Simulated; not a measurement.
# GeSn4Ir8, RPBE: a self-consistent calculation at fixed positions

Program: an electronic-structure code (development build), plane waves with its own PAW datasets. The cell is a known structure type with other elements put in, at an estimated volume. It was generated, and needn't be a real material.

## Input

Lengths are in Å, energies in eV and positions fractional. Keys for the starting density, mixing and convergence are left out.

```yaml
crystal:
  lattice:
    - [0.0, 3.520301, 0.0]
    - [7.127877, -1.76015, 0.0]
    - [-0.792835, 1.76015, -9.027246]
  atoms:
    - { symbol: Ge, position: [0.0, 0.0, 0.0] }
    - { symbol: Sn, position: [0.7576, 0.1556, 0.6404] }
    - { symbol: Sn, position: [0.2424, 0.8444, 0.3596] }
    - { symbol: Sn, position: [0.4621, 0.6433, 0.7191] }
    - { symbol: Sn, position: [0.5379, 0.3567, 0.2809] }
    - { symbol: Ir, position: [0.1627, 0.1071, 0.7817] }
    - { symbol: Ir, position: [0.8373, 0.8929, 0.2183] }
    - { symbol: Ir, position: [0.6446, 0.8274, 0.5382] }
    - { symbol: Ir, position: [0.3554, 0.1726, 0.4618] }
    - { symbol: Ir, position: [0.4403, 0.8068, 0.9262] }
    - { symbol: Ir, position: [0.5597, 0.1932, 0.0738] }
    - { symbol: Ir, position: [0.8912, 0.476, 0.6936] }
    - { symbol: Ir, position: [0.1088, 0.524, 0.3064] }
kpoints:
  mp_grid: { grid: [5, 3, 2], shift: [0.0, 0.5, 0.0] }
magnetization:
  spin_polarized: false
scf:
  occupations: { method: fermi_dirac }
  lower_state_search: "off"
hamiltonian:
  pseudopotentials: { kind: paw }
  xc: rpbe
basis:
  ecutwfc: 420
```

## Result

- Free energy: -123983.5133 eV per cell, -9537.1933 eV per atom (its zero depends on the PAW datasets)
- Energy extrapolated to zero smearing: -123983.4125 eV per cell
- Valence electrons: 206
- k-points at the start of the run: 16
- Spin: not polarised

Electrons near each atom are the smooth valence density's integral over a sphere (radii in Å: Ge 1.40, Sn 1.40, Ir 1.40). The spheres may overlap, only waves up to 11 Å⁻¹ are summed, and the values aren't ionic charges.

| Atom | Electrons |
|---|---|
| Ge 1 | 14.87 |
| Sn 2 | 13.94 |
| Sn 3 | 13.94 |
| Sn 4 | 14.47 |
| Sn 5 | 14.47 |
| Ir 6 | 16.64 |
| Ir 7 | 16.64 |
| Ir 8 | 16.62 |
| Ir 9 | 16.62 |
| Ir 10 | 16.45 |
| Ir 11 | 16.45 |
| Ir 12 | 16.87 |
| Ir 13 | 16.87 |

Long-wave Fourier components of the smooth valence density, as its integral over the cell times exp(-iG·r), in electrons:

| h k l | d, Å | Re | Im |
|---|---|---|---|
| 0 0 1 | 9.027 | -15.4 | 0.00 |
| 0 1 0 | 7.101 | 30.0 | 0.00 |
| 0 1 -1 | 5.835 | 16.7 | 0.00 |
| 0 1 1 | 5.358 | 17.4 | 0.00 |
| 0 0 2 | 4.514 | -17.5 | 0.00 |
| 0 1 -2 | 3.970 | 51.7 | 0.00 |
| 0 1 2 | 3.667 | 20.5 | 0.00 |
| 0 2 0 | 3.550 | -3.72 | 0.00 |
| 0 2 -1 | 3.407 | -28.2 | 0.00 |
| 1 0 0 | 3.370 | -11.7 | 0.00 |
| 1 -1 1 | 3.370 | -11.7 | 0.00 |
| 1 -1 0 | 3.344 | -0.55 | 0.00 |
| 1 0 1 | 3.344 | -0.55 | 0.00 |
| 0 2 1 | 3.210 | 38.9 | 0.00 |

This state isn't known to be the ground state.
